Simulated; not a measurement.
# I2N2Ca4LiHoNi, r2SCAN: a self-consistent calculation at fixed positions

Program: an electronic-structure code (development build), plane waves with its own PAW datasets. The cell is a stack of two films. It was generated, and needn't be a real material.

## Input

Lengths are in Å, energies in eV and positions fractional. Keys for the starting density, mixing and convergence are left out.

```yaml
crystal:
  lattice:
    - [4.010827, -0.021776, -0.002149]
    - [2.02427, -3.463838, -0.006905]
    - [-0.013207, 0.041381, 24.271703]
  atoms:
    - { symbol: I, position: [0.947526, 0.481283, 0.062029] }
    - { symbol: I, position: [0.284377, 0.807313, 0.477862] }
    - { symbol: "N", position: [0.569577, 0.168897, 0.275768] }
    - { symbol: "N", position: [0.669322, 0.14066, 0.68484] }
    - { symbol: Ca, position: [0.929581, 0.466848, 0.335369] }
    - { symbol: Ca, position: [0.304513, 0.824728, 0.747793] }
    - { symbol: Ca, position: [0.957665, 0.472172, 0.609074] }
    - { symbol: Ca, position: [0.300802, 0.784365, 0.209661] }
    - { symbol: Li, position: [0.544987, 0.544547, 0.977371] }
    - { symbol: Ho, position: [0.872011, 0.826274, 0.891237] }
    - { symbol: Ni, position: [0.512059, 0.559902, 0.850287] }
kpoints:
  mp_grid: { grid: [5, 5, 1], shift: [0.0, 0.0, 0.0] }
magnetization:
  spin_polarized: false
scf:
  occupations: { method: gaussian, width: 0.093 }
  lower_state_search: standard
hamiltonian:
  pseudopotentials: { kind: paw }
  xc: r2scan
basis:
  ecutwfc: 500
```

## Result

- Free energy: -40493.7895 eV per cell, -3681.2536 eV per atom (its zero depends on the PAW datasets)
- Energy extrapolated to zero smearing: -40493.7266 eV per cell
- Valence electrons: 126
- k-points at the start of the run: 13
- Spin: not polarised

Electrons near each atom are the smooth valence density's integral over a sphere (radii in Å: I 1.40, N 1.02, Ca 1.40, Li 1.40, Ho 1.40, Ni 1.38). The spheres may overlap, only waves up to 11 Å⁻¹ are summed, and the values aren't ionic charges.

| Atom | Electrons |
|---|---|
| I 1 | 15.13 |
| I 2 | 15.08 |
| N 3 | 4.51 |
| N 4 | 4.45 |
| Ca 5 | 8.28 |
| Ca 6 | 8.36 |
| Ca 7 | 8.23 |
| Ca 8 | 8.27 |
| Li 9 | 2.60 |
| Ho 10 | 19.09 |
| Ni 11 | 17.71 |

Long-wave Fourier components of the smooth valence density, as its integral over the cell times exp(-iG·r), in electrons:

| h k l | d, Å | Re | Im |
|---|---|---|---|
| 0 0 1 | 24.272 | 15.4 | 17.1 |
| 0 0 2 | 12.136 | 0.40 | 22.6 |
| 0 0 3 | 8.091 | -17.0 | 10.6 |
| 0 0 4 | 6.068 | -11.3 | -8.91 |
| 0 0 5 | 4.854 | -28.1 | -37.0 |
| 0 0 6 | 4.045 | 0.87 | -21.7 |
| 1 1 0 | 3.485 | 9.61 | -11.1 |
| 0 0 7 | 3.467 | -5.89 | -36.0 |
| 0 1 0 | 3.453 | -19.4 | 30.9 |
| 1 0 0 | 3.452 | 4.07 | 2.51 |
| 1 1 -1 | 3.451 | 0.17 | -3.22 |
| 1 1 1 | 3.448 | -11.2 | 20.5 |
| 0 1 -1 | 3.420 | 0.33 | 6.72 |
| 1 0 1 | 3.418 | -4.62 | 9.25 |

This state isn't known to be the ground state.
